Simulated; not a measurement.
# Nd3RbO2H2Cl2, PBE: a self-consistent calculation at fixed positions

Program: an electronic-structure code (development build), plane waves with its own PAW datasets. The cell is a stack of two films. It was generated, and needn't be a real material.

## Input

Lengths are in Å, energies in eV and positions fractional. Keys for the starting density, mixing and convergence are left out.

```yaml
crystal:
  lattice:
    - [7.42475, 0.075726, 0.035566]
    - [-1.089702, 3.734505, -0.003866]
    - [0.037217, 0.003053, 7.683414]
  atoms:
    - { symbol: Nd, position: [0.629169, 0.843515, 0.070955] }
    - { symbol: Rb, position: [0.11274, 0.607903, 0.252124] }
    - { symbol: O, position: [0.770885, 0.913304, 0.300349] }
    - { symbol: O, position: [0.481266, 0.312527, 0.152793] }
    - { symbol: H, position: [0.469247, 0.823117, 0.613688] }
    - { symbol: H, position: [0.803843, 0.361871, 0.485085] }
    - { symbol: Nd, position: [0.77375, 0.966061, 0.687164] }
    - { symbol: Nd, position: [0.383766, 0.288909, 0.432465] }
    - { symbol: Cl, position: [0.159101, 0.183304, 0.763988] }
    - { symbol: Cl, position: [0.956297, 0.624292, 0.888846] }
kpoints:
  mp_grid: { grid: [3, 5, 3], shift: [0.0, 0.0, 0.0] }
magnetization:
  spin_polarized: false
scf:
  occupations: { method: fermi_dirac }
  lower_state_search: "off"
hamiltonian:
  pseudopotentials: { kind: paw }
  xc: pbe
basis:
  ecutwfc: 420
```

## Result

- Free energy: -28587.5798 eV per cell, -2858.7580 eV per atom (its zero depends on the PAW datasets)
- Energy extrapolated to zero smearing: -28586.7106 eV per cell
- Valence electrons: 79
- k-points at the start of the run: 23
- Spin: not polarised

Electrons near each atom are the smooth valence density's integral over a sphere (radii in Å: Nd 1.40, Rb 1.40, O 0.95, H 0.66, Cl 1.28). The spheres may overlap, only waves up to 11 Å⁻¹ are summed, and the values aren't ionic charges.

| Atom | Electrons |
|---|---|
| Nd 1 | 11.86 |
| Rb 2 | 7.52 |
| O 3 | 5.56 |
| O 4 | 5.66 |
| H 5 | 0.64 |
| H 6 | 0.61 |
| Nd 7 | 11.58 |
| Nd 8 | 11.61 |
| Cl 9 | 6.27 |
| Cl 10 | 6.32 |

Long-wave Fourier components of the smooth valence density, as its integral over the cell times exp(-iG·r), in electrons:

| h k l | d, Å | Re | Im |
|---|---|---|---|
| 0 0 1 | 7.683 | 0.30 | -6.04 |
| 1 0 0 | 7.149 | -5.86 | 9.84 |
| 1 0 1 | 5.258 | -3.30 | 19.7 |
| 1 0 -1 | 5.209 | 5.99 | -5.27 |
| 0 0 2 | 3.842 | -9.29 | -3.19 |
| 1 -1 0 | 3.762 | 13.0 | 8.05 |
| 0 1 0 | 3.745 | 7.40 | 1.00 |
| 2 0 0 | 3.574 | -4.53 | -0.83 |
| 1 0 2 | 3.397 | -2.39 | 7.80 |
| 1 -1 1 | 3.384 | -8.20 | 2.83 |
| 1 -1 -1 | 3.373 | -1.01 | -0.36 |
| 1 0 -2 | 3.371 | -20.7 | -10.4 |
| 0 1 1 | 3.368 | -0.18 | 17.2 |
| 0 1 -1 | 3.366 | -2.74 | 3.10 |

This state isn't known to be the ground state.
